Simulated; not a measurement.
# F14Ga2, a composed functional: a self-consistent calculation at fixed positions

Program: an electronic-structure code (development build), plane waves with its own PAW datasets. The cell is a known structure type with other elements put in, then strained and with its atoms displaced. It was generated, and needn't be a real material.

## Input

Lengths are in Å, energies in eV and positions fractional. Keys for the starting density, mixing and convergence are left out.

```yaml
crystal:
  lattice:
    - [-8.251637, 0.045921, 0.067116]
    - [-0.000273, -4.164044, 2.870517]
    - [-0.046877, 4.213695, 2.942244]
  atoms:
    - { symbol: F, position: [0.932004, 0.16628, 0.326489] }
    - { symbol: F, position: [0.066895, 0.337791, 0.159379] }
    - { symbol: F, position: [0.572552, 0.672476, 0.834061] }
    - { symbol: F, position: [0.42739, 0.827303, 0.655091] }
    - { symbol: Ga, position: [0.004147, 0.000287, 0.000915] }
    - { symbol: Ga, position: [0.49798, 0.493305, 0.507995] }
    - { symbol: F, position: [0.166902, 0.917501, 0.176066] }
    - { symbol: F, position: [0.836837, 0.150575, 0.909082] }
    - { symbol: F, position: [0.333775, 0.422166, 0.670675] }
    - { symbol: F, position: [0.670322, 0.667293, 0.414218] }
    - { symbol: F, position: [0.992335, 0.298515, 0.302879] }
    - { symbol: F, position: [0.499602, 0.791291, 0.796869] }
    - { symbol: F, position: [0.882535, 0.947971, 0.266655] }
    - { symbol: F, position: [0.118049, 0.262946, 0.938041] }
    - { symbol: F, position: [0.619976, 0.445962, 0.769147] }
    - { symbol: F, position: [0.387994, 0.761327, 0.429961] }
kpoints:
  mp_grid: { grid: [2, 4, 4], shift: [0.5, 0.5, 0.0] }
magnetization:
  spin_polarized: false
scf:
  occupations: { method: fermi_dirac }
  lower_state_search: "off"
hamiltonian:
  pseudopotentials: { kind: paw }
  xc: { exchange: { rpw86: 0.76, rpbe: 0.24 }, correlation: vwn5 }
basis:
  ecutwfc: 420
```

## Result

- Free energy: -19032.9081 eV per cell, -1189.5568 eV per atom (its zero depends on the PAW datasets)
- Energy extrapolated to zero smearing: -19032.7384 eV per cell
- Valence electrons: 124
- k-points at the start of the run: 16
- Spin: not polarised

Electrons near each atom are the smooth valence density's integral over a sphere (radii in Å: F 0.96, Ga 1.40). The spheres may overlap, only waves up to 11 Å⁻¹ are summed, and the values aren't ionic charges.

| Atom | Electrons |
|---|---|
| F 1 | 10.73 |
| F 2 | 9.60 |
| F 3 | 10.22 |
| F 4 | 9.66 |
| Ga 5 | 16.48 |
| Ga 6 | 16.38 |
| F 7 | 6.79 |
| F 8 | 6.80 |
| F 9 | 6.84 |
| F 10 | 6.76 |
| F 11 | 11.18 |
| F 12 | 10.94 |
| F 13 | 7.88 |
| F 14 | 7.80 |
| F 15 | 7.75 |
| F 16 | 7.75 |

Long-wave Fourier components of the smooth valence density, as its integral over the cell times exp(-iG·r), in electrons:

| h k l | d, Å | Re | Im |
|---|---|---|---|
| 1 0 0 | 8.251 | 0.30 | 0.09 |
| 0 0 1 | 4.813 | -0.19 | 0.07 |
| 0 1 0 | 4.737 | 0.02 | 0.41 |
| 1 0 1 | 4.193 | 33.5 | -37.1 |
| 0 1 -1 | 4.188 | 32.6 | 0.96 |
| 2 0 0 | 4.125 | 36.9 | 0.56 |
| 1 0 -1 | 4.122 | 33.3 | 36.7 |
| 1 1 0 | 4.121 | 33.7 | -37.0 |
| 1 -1 0 | 4.096 | 33.7 | 37.5 |
| 1 -1 1 | 3.751 | 1.75 | 2.03 |
| 1 1 -1 | 3.718 | -1.15 | -0.28 |
| 2 0 1 | 3.163 | 2.31 | -17.1 |
| 2 1 0 | 3.122 | -1.38 | 14.3 |
| 2 0 -1 | 3.102 | -2.25 | -16.4 |

This state isn't known to be the ground state.
